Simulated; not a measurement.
# C4H2Hg4, PBE: a self-consistent calculation at fixed positions

Program: an electronic-structure code (development build), plane waves with its own PAW datasets. The cell is a known structure type with other elements put in, at an estimated volume. It was generated, and needn't be a real material.

## Input

Lengths are in Å, energies in eV and positions fractional. Keys for the starting density, mixing and convergence are left out.

```yaml
crystal:
  lattice:
    - [4.098676, 0.0, 0.0]
    - [0.0, 4.098676, 0.0]
    - [0.0, 0.0, 8.497744]
  atoms:
    - { symbol: C, position: [0.173, 0.5, 0.25] }
    - { symbol: C, position: [0.5, 0.827, 0.75] }
    - { symbol: C, position: [0.827, 0.5, 0.25] }
    - { symbol: C, position: [0.5, 0.173, 0.75] }
    - { symbol: H, position: [0.0, 0.0, 0.0] }
    - { symbol: H, position: [0.0, 0.0, 0.5] }
    - { symbol: Hg, position: [0.5, 0.226, 0.25] }
    - { symbol: Hg, position: [0.226, 0.5, 0.75] }
    - { symbol: Hg, position: [0.5, 0.774, 0.25] }
    - { symbol: Hg, position: [0.774, 0.5, 0.75] }
kpoints:
  mp_grid: { grid: [5, 5, 2], shift: [0.5, 0.5, 0.5] }
magnetization:
  spin_polarized: false
scf:
  occupations: { method: fermi_dirac }
  lower_state_search: "off"
hamiltonian:
  pseudopotentials: { kind: paw }
  xc: pbe
basis:
  ecutwfc: 420
```

## Result

- Free energy: -56231.1292 eV per cell, -5623.1129 eV per atom (its zero depends on the PAW datasets)
- Energy extrapolated to zero smearing: -56231.0501 eV per cell
- Valence electrons: 98
- k-points at the start of the run: 6
- Spin: not polarised

Electrons near each atom are the smooth valence density's integral over a sphere (radii in Å: C 1.06, H 0.66, Hg 1.40). The spheres may overlap, only waves up to 11 Å⁻¹ are summed, and the values aren't ionic charges.

| Atom | Electrons |
|---|---|
| C 1 | 4.94 |
| C 2 | 4.94 |
| C 3 | 4.94 |
| C 4 | 4.94 |
| H 5 | 0.52 |
| H 6 | 0.52 |
| Hg 7 | 21.62 |
| Hg 8 | 21.62 |
| Hg 9 | 21.62 |
| Hg 10 | 21.62 |

Long-wave Fourier components of the smooth valence density, as its integral over the cell times exp(-iG·r), in electrons:

| h k l | d, Å | Re | Im |
|---|---|---|---|
| 0 0 2 | 4.249 | -72.1 | 0.00 |
| 0 1 0 | 4.099 | -27.0 | 0.00 |
| 1 0 0 | 4.099 | -27.0 | 0.00 |
| 0 1 1 | 3.692 | 0.00 | -24.7 |
| 0 1 -1 | 3.692 | 0.00 | 24.7 |
| 1 0 1 | 3.692 | 0.00 | 24.7 |
| 1 0 -1 | 3.692 | 0.00 | -24.7 |
| 0 1 2 | 2.950 | 24.7 | 0.00 |
| 0 1 -2 | 2.950 | 24.7 | 0.00 |
| 1 0 2 | 2.950 | 24.7 | 0.00 |
| 1 0 -2 | 2.950 | 24.7 | 0.00 |
| 1 1 0 | 2.898 | -10.3 | 0.00 |
| 1 -1 0 | 2.898 | -10.3 | 0.00 |
| 1 1 2 | 2.394 | 10.3 | 0.00 |

This state isn't known to be the ground state.
